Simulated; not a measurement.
# O6CoReSr2, a composed functional: a self-consistent calculation at fixed positions

Program: an electronic-structure code (development build), plane waves with its own PAW datasets. The cell is strained, with displaced atoms. It was generated, and needn't be a real material.

## Input

Lengths are in Å, energies in eV and positions fractional. Keys for the starting density, mixing and convergence are left out.

```yaml
crystal:
  lattice:
    - [-0.01458, 5.419864, -0.013856]
    - [5.468938, -0.01458, 0.022773]
    - [2.710904, 2.712545, -3.938057]
  atoms:
    - { symbol: O, position: [0.179217, 0.324309, 0.012121] }
    - { symbol: O, position: [0.344597, 0.818734, 0.982436] }
    - { symbol: O, position: [0.748592, 0.730606, 0.025539] }
    - { symbol: O, position: [0.687853, 0.187104, 0.030456] }
    - { symbol: Co, position: [0.016608, 0.981588, 0.976653] }
    - { symbol: Re, position: [0.512951, 0.538613, 0.998556] }
    - { symbol: Sr, position: [0.767072, 0.24891, 0.450831] }
    - { symbol: Sr, position: [0.223713, 0.801966, 0.50326] }
    - { symbol: O, position: [0.232331, 0.231037, 0.490097] }
    - { symbol: O, position: [0.767042, 0.824302, 0.435196] }
kpoints:
  mp_grid: { grid: [4, 4, 5], shift: [0.0, 0.0, 0.5] }
magnetization:
  spin_polarized: false
scf:
  occupations: { method: gaussian, width: 0.058 }
  lower_state_search: "off"
hamiltonian:
  pseudopotentials: { kind: paw }
  xc: { exchange: { rpw86: 0.42, rpbe: 0.58 }, correlation: pbe }
basis:
  ecutwfc: 420
```

## Result

- Free energy: -26601.0858 eV per cell, -2660.1086 eV per atom (its zero depends on the PAW datasets)
- Energy extrapolated to zero smearing: -26601.0793 eV per cell
- Valence electrons: 88
- k-points at the start of the run: 42
- Spin: not polarised

Electrons near each atom are the smooth valence density's integral over a sphere (radii in Å: O 0.95, Co 1.39, Re 1.40, Sr 1.40). The spheres may overlap, only waves up to 11 Å⁻¹ are summed, and the values aren't ionic charges.

| Atom | Electrons |
|---|---|
| O 1 | 5.71 |
| O 2 | 5.87 |
| O 3 | 5.92 |
| O 4 | 5.65 |
| Co 5 | 17.58 |
| Re 6 | 14.70 |
| Sr 7 | 8.29 |
| Sr 8 | 8.22 |
| O 9 | 5.77 |
| O 10 | 5.69 |

Long-wave Fourier components of the smooth valence density, as its integral over the cell times exp(-iG·r), in electrons:

| h k l | d, Å | Re | Im |
|---|---|---|---|
| 0 1 0 | 4.511 | 10.3 | 3.69 |
| 1 0 1 | 4.477 | 3.86 | 2.35 |
| 0 1 1 | 4.476 | -2.12 | 6.68 |
| 1 0 0 | 4.456 | 3.80 | 0.46 |
| 0 0 1 | 3.942 | 22.4 | -3.57 |
| 1 -1 0 | 3.860 | 19.9 | 2.46 |
| 1 1 1 | 3.839 | 18.3 | -0.92 |
| 1 -1 1 | 2.771 | 18.3 | 2.97 |
| 1 1 0 | 2.754 | 16.2 | -3.03 |
| 1 1 2 | 2.748 | 16.4 | 0.28 |
| 1 -1 -1 | 2.745 | 15.5 | 1.75 |
| 0 2 1 | 2.734 | 19.4 | 2.66 |
| 2 0 1 | 2.710 | 22.6 | 0.65 |
| 0 1 -1 | 2.377 | 3.45 | 2.81 |

This state isn't known to be the ground state.
